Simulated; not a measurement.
# Cu5Se6SSn2, r2SCAN: a self-consistent calculation at fixed positions

Program: an electronic-structure code (development build), plane waves with its own PAW datasets. The cell is a crystal's, with a point defect. It was generated, and needn't be a real material.

## Input

Lengths are in Å, energies in eV and positions fractional. Keys for the starting density, mixing and convergence are left out.

```yaml
crystal:
  lattice:
    - [-0.017095, 5.564497, -0.01322]
    - [6.231185, -2.801339, 0.012157]
    - [1.234098, 0.016828, -8.686046]
  atoms:
    - { symbol: Cu, position: [0.26109, 0.997448, 0.494729] }
    - { symbol: Cu, position: [0.369662, 0.29136, 0.083776] }
    - { symbol: Cu, position: [0.132285, 0.72043, 0.926642] }
    - { symbol: Cu, position: [0.975037, 0.408265, 0.35068] }
    - { symbol: Cu, position: [0.515862, 0.549778, 0.660292] }
    - { symbol: Se, position: [0.36652, 0.705927, 0.424823] }
    - { symbol: Se, position: [0.639926, 0.274998, 0.568797] }
    - { symbol: Se, position: [0.487073, 0.009009, 0.004369] }
    - { symbol: Se, position: [0.091588, 0.127853, 0.292255] }
    - { symbol: Se, position: [0.949074, 0.838329, 0.722828] }
    - { symbol: Se, position: [0.777499, 0.574058, 0.136662] }
    - { symbol: S, position: [0.215205, 0.42627, 0.858686] }
    - { symbol: Sn, position: [0.673745, 0.85722, 0.23302] }
    - { symbol: Sn, position: [0.871838, 0.137517, 0.76913] }
kpoints:
  mp_grid: { grid: [4, 3, 2], shift: [0.5, 0.5, 0.5] }
magnetization:
  spin_polarized: false
scf:
  occupations: { method: fermi_dirac, width: 0.0931 }
  lower_state_search: "off"
hamiltonian:
  pseudopotentials: { kind: paw }
  xc: r2scan
total_charge: -1
basis:
  ecutwfc: 500
```

## Result

- Free energy: -79001.8668 eV per cell, -5642.9905 eV per atom (its zero depends on the PAW datasets)
- Energy extrapolated to zero smearing: -79001.8662 eV per cell
- Valence electrons: 226
- k-points at the start of the run: 12
- Spin: not polarised

Electrons near each atom are the smooth valence density's integral over a sphere (radii in Å: Cu 1.40, Se 1.40, S 1.32, Sn 1.40). The spheres may overlap, only waves up to 11 Å⁻¹ are summed, and the values aren't ionic charges.

| Atom | Electrons |
|---|---|
| Cu 1 | 18.77 |
| Cu 2 | 18.77 |
| Cu 3 | 18.75 |
| Cu 4 | 18.56 |
| Cu 5 | 18.61 |
| Se 6 | 15.45 |
| Se 7 | 15.24 |
| Se 8 | 15.20 |
| Se 9 | 15.44 |
| Se 10 | 15.35 |
| Se 11 | 15.23 |
| S 12 | 5.54 |
| Sn 13 | 12.66 |
| Sn 14 | 12.47 |

Long-wave Fourier components of the smooth valence density, as its integral over the cell times exp(-iG·r), in electrons:

| h k l | d, Å | Re | Im |
|---|---|---|---|
| 0 0 1 | 8.687 | -9.11 | -8.91 |
| 0 1 0 | 6.161 | 1.78 | 1.59 |
| 0 1 1 | 5.394 | -14.1 | 9.23 |
| 1 -1 0 | 5.084 | 2.58 | -17.5 |
| 1 0 0 | 5.059 | -2.63 | -14.7 |
| 0 1 -1 | 4.724 | 13.7 | 3.31 |
| 1 -1 -1 | 4.494 | -7.55 | -12.1 |
| 1 0 1 | 4.494 | -5.31 | -2.97 |
| 0 0 2 | 4.343 | 5.35 | -5.78 |
| 1 -1 1 | 4.289 | 9.98 | -6.96 |
| 1 0 -1 | 4.259 | 5.79 | 3.34 |
| 0 1 2 | 3.810 | -5.19 | 9.45 |
| 1 0 2 | 3.401 | -8.15 | 5.66 |
| 1 -1 -2 | 3.393 | -11.6 | 9.35 |

This state isn't known to be the ground state.
